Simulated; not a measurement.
# LuS2Cs, PBEsol: a self-consistent calculation at fixed positions

Program: an electronic-structure code (development build), plane waves with its own PAW datasets. The cell is a known structure type with other elements put in, at an estimated volume. It was generated, and needn't be a real material.

## Input

Lengths are in Å, energies in eV and positions fractional. Keys for the starting density, mixing and convergence are left out.

```yaml
crystal:
  lattice:
    - [1.994911, 3.455279, 0.0]
    - [-1.994911, 3.455279, 0.0]
    - [0.0, -2.30352, 7.610422]
  atoms:
    - { symbol: Lu, position: [0.5, 0.5, 0.5] }
    - { symbol: S, position: [0.2303, 0.2303, 0.6909] }
    - { symbol: S, position: [0.7697, 0.7697, 0.3091] }
    - { symbol: Cs, position: [0.0, 0.0, 0.0] }
kpoints:
  mp_grid: { grid: [5, 5, 3], shift: [0.0, 0.0, 0.5] }
magnetization:
  spin_polarized: false
scf:
  occupations: { method: cold, width: 0.1263 }
  lower_state_search: "off"
hamiltonian:
  pseudopotentials: { kind: paw }
  xc: pbesol
basis:
  ecutwfc: 420
```

## Result

- Free energy: -21974.3585 eV per cell, -5493.5896 eV per atom (its zero depends on the PAW datasets)
- Energy extrapolated to zero smearing: -21974.3585 eV per cell
- Valence electrons: 46
- k-points at the start of the run: 24
- Spin: not polarised

Electrons near each atom are the smooth valence density's integral over a sphere (radii in Å: Lu 1.40, S 1.32, Cs 1.40). The spheres may overlap, only waves up to 11 Å⁻¹ are summed, and the values aren't ionic charges.

| Atom | Electrons |
|---|---|
| Lu 1 | 22.82 |
| S 2 | 5.39 |
| S 3 | 5.39 |
| Cs 4 | 6.74 |

Long-wave Fourier components of the smooth valence density, as its integral over the cell times exp(-iG·r), in electrons:

| h k l | d, Å | Re | Im |
|---|---|---|---|
| 0 0 1 | 7.610 | -19.7 | 0.00 |
| 0 0 2 | 3.805 | 18.2 | 0.00 |
| 1 1 -1 | 3.416 | -13.7 | 0.00 |
| 0 1 0 | 3.416 | -13.7 | 0.00 |
| 1 0 0 | 3.416 | -13.7 | 0.00 |
| 1 1 0 | 3.307 | 15.6 | 0.00 |
| 0 1 -1 | 3.307 | 15.6 | 0.00 |
| 1 0 -1 | 3.307 | 15.6 | 0.00 |
| 1 1 -2 | 2.956 | 24.5 | 0.00 |
| 0 1 1 | 2.956 | 24.5 | 0.00 |
| 1 0 1 | 2.956 | 24.5 | 0.00 |
| 0 1 -2 | 2.755 | -11.2 | 0.00 |
| 1 1 1 | 2.755 | -11.2 | 0.00 |
| 1 0 -2 | 2.755 | -11.2 | 0.00 |

This state isn't known to be the ground state.
